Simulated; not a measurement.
# F11NaZr2Ag, r2SCAN: a self-consistent calculation at fixed positions

Program: an electronic-structure code (development build), plane waves with its own PAW datasets. The cell matches entry 1509316 of the Crystallography Open Database, at 1.035 times its volume per atom.

## Input

Lengths are in Å, energies in eV and positions fractional. Keys for the starting density, mixing and convergence are left out.

```yaml
crystal:
  lattice:
    - [7.899986, 0.0, 0.0]
    - [-0.664776, 5.727971, 0.0]
    - [-2.170003, -1.905941, 5.144693]
  atoms:
    - { symbol: F, position: [0.3462, 0.7313, 0.6012] }
    - { symbol: F, position: [0.6538, 0.2687, 0.3988] }
    - { symbol: F, position: [0.0108, 0.3366, 0.3448] }
    - { symbol: F, position: [0.9892, 0.6634, 0.6552] }
    - { symbol: Na, position: [0.0, 0.0, 0.0] }
    - { symbol: F, position: [0.5, 0.5, 0.0] }
    - { symbol: F, position: [0.3136, 0.222, 0.519] }
    - { symbol: F, position: [0.6864, 0.778, 0.481] }
    - { symbol: Zr, position: [0.2311, 0.5042, 0.7359] }
    - { symbol: Zr, position: [0.7689, 0.4958, 0.2641] }
    - { symbol: F, position: [0.1106, 0.2627, 0.8416] }
    - { symbol: F, position: [0.8894, 0.7373, 0.1584] }
    - { symbol: F, position: [0.7144, 0.204, 0.9431] }
    - { symbol: F, position: [0.2856, 0.796, 0.0569] }
    - { symbol: Ag, position: [0.5, 0.0, 0.5] }
kpoints:
  mp_grid: { grid: [3, 4, 4], shift: [0.0, 0.0, 0.5] }
magnetization:
  spin_polarized: false
scf:
  occupations: { method: fermi_dirac, width: 0.0603 }
  lower_state_search: "off"
hamiltonian:
  pseudopotentials: { kind: paw }
  xc: r2scan
basis:
  ecutwfc: 500
```

## Result

- Free energy: -26408.1371 eV per cell, -1760.5425 eV per atom (its zero depends on the PAW datasets)
- Energy extrapolated to zero smearing: -26408.0986 eV per cell
- Valence electrons: 129
- k-points at the start of the run: 24
- Spin: not polarised

Electrons near each atom are the smooth valence density's integral over a sphere (radii in Å: F 0.96, Na 1.40, Zr 1.40, Ag 1.40). The spheres may overlap, only waves up to 11 Å⁻¹ are summed, and the values aren't ionic charges.

| Atom | Electrons |
|---|---|
| F 1 | 6.76 |
| F 2 | 6.76 |
| F 3 | 6.78 |
| F 4 | 6.78 |
| Na 5 | 8.29 |
| F 6 | 6.78 |
| F 7 | 6.74 |
| F 8 | 6.74 |
| Zr 9 | 10.28 |
| Zr 10 | 10.28 |
| F 11 | 6.76 |
| F 12 | 6.76 |
| F 13 | 6.75 |
| F 14 | 6.75 |
| Ag 15 | 17.85 |

Long-wave Fourier components of the smooth valence density, as the integral over the cell of the density times exp(-iG·r), in electrons:

| h k l | d, Å | Re | Im |
|---|---|---|---|
| 1 0 0 | 7.125 | -5.45 | 0.00 |
| 1 0 -1 | 5.375 | -3.41 | 0.00 |
| 0 1 0 | 5.371 | -3.54 | 0.00 |
| 0 0 1 | 5.145 | -14.6 | 0.00 |
| 1 -1 0 | 4.902 | -14.4 | 0.00 |
| 0 1 -1 | 4.598 | -6.77 | 0.00 |
| 1 1 -1 | 4.193 | 56.5 | 0.00 |
| 1 1 0 | 3.860 | -8.37 | 0.00 |
| 2 0 -1 | 3.757 | -9.86 | 0.00 |
| 1 -1 1 | 3.601 | 3.05 | 0.00 |
| 2 0 0 | 3.562 | 4.44 | 0.00 |
| 1 0 1 | 3.528 | 42.6 | 0.00 |
| 1 -1 -1 | 3.499 | 36.5 | 0.00 |
| 2 -1 0 | 3.371 | 37.2 | 0.00 |

This state isn't known to be the ground state.
